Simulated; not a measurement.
# Fe2V4O8, a composed functional: a self-consistent calculation at fixed positions

Program: an electronic-structure code (development build), plane waves with its own PAW datasets. The cell is a known structure type with other elements put in, at an estimated volume. It was generated, and needn't be a real material.

## Input

Lengths are in Å, energies in eV and positions fractional. Keys for the starting density, mixing and convergence are left out.

```yaml
crystal:
  lattice:
    - [0.0, 3.95177349, 3.95177349]
    - [3.95177349, 0.0, 3.95177349]
    - [3.95177349, 3.95177349, 0.0]
  atoms:
    - { symbol: Fe, position: [0.125, 0.125, 0.125] }
    - { symbol: Fe, position: [0.875, 0.875, 0.875] }
    - { symbol: V, position: [0.5, 0.5, 0.5] }
    - { symbol: V, position: [0.0, 0.5, 0.5] }
    - { symbol: V, position: [0.5, 0.5, 0.0] }
    - { symbol: V, position: [0.5, 0.0, 0.5] }
    - { symbol: O, position: [0.2643, 0.2643, 0.2643] }
    - { symbol: O, position: [0.2929, 0.7357, 0.7357] }
    - { symbol: O, position: [0.2643, 0.2643, 0.7071] }
    - { symbol: O, position: [0.7357, 0.2929, 0.7357] }
    - { symbol: O, position: [0.7071, 0.2643, 0.2643] }
    - { symbol: O, position: [0.7357, 0.7357, 0.7357] }
    - { symbol: O, position: [0.2643, 0.7071, 0.2643] }
    - { symbol: O, position: [0.7357, 0.7357, 0.2929] }
kpoints:
  mp_grid: { grid: [4, 4, 4], shift: [0.0, 0.0, 0.0] }
magnetization:
  spin_polarized: false
scf:
  occupations: { method: methfessel_paxton, width: 0.0549 }
  lower_state_search: "off"
hamiltonian:
  pseudopotentials: { kind: paw }
  xc: { exchange: { rpbe: 0.8, b88: 0.2 }, correlation: pbe }
basis:
  ecutwfc: 420
```

## Result

- Free energy: -25191.6460 eV per cell, -1799.4033 eV per atom (its zero depends on the PAW datasets)
- Energy extrapolated to zero smearing: -25191.6453 eV per cell
- Valence electrons: 132
- k-points at the start of the run: 8
- Spin: not polarised

Electrons near each atom are the smooth valence density's integral over a sphere (radii in Å: Fe 1.40, V 1.40, O 0.95). The spheres may overlap, only waves up to 11 Å⁻¹ are summed, and the values aren't ionic charges.

| Atom | Electrons |
|---|---|
| Fe 1 | 16.39 |
| Fe 2 | 16.39 |
| V 3 | 14.34 |
| V 4 | 14.34 |
| V 5 | 14.34 |
| V 6 | 14.34 |
| O 7 | 5.93 |
| O 8 | 5.93 |
| O 9 | 5.93 |
| O 10 | 5.93 |
| O 11 | 5.93 |
| O 12 | 5.93 |
| O 13 | 5.93 |
| O 14 | 5.93 |

Long-wave Fourier components of the smooth valence density, as its integral over the cell times exp(-iG·r), in electrons:

| h k l | d, Å | Re | Im |
|---|---|---|---|
| 0 0 1 | 4.563 | -7.26 | 0.00 |
| 0 1 0 | 4.563 | -7.26 | 0.00 |
| 1 0 0 | 4.563 | -7.26 | 0.00 |
| 1 1 1 | 4.563 | 7.26 | 0.00 |
| 0 1 -1 | 2.794 | 23.0 | 0.00 |
| 1 0 -1 | 2.794 | 23.0 | 0.00 |
| 1 1 2 | 2.794 | -23.0 | 0.00 |
| 1 2 1 | 2.794 | -23.0 | 0.00 |
| 1 -1 0 | 2.794 | 23.0 | 0.00 |
| 2 1 1 | 2.794 | -23.0 | 0.00 |
| 0 1 2 | 2.383 | -26.4 | 0.00 |
| 0 2 1 | 2.383 | -26.4 | 0.00 |
| 1 0 2 | 2.383 | -26.4 | 0.00 |
| 1 1 -1 | 2.383 | 26.4 | 0.00 |

This state isn't known to be the ground state.
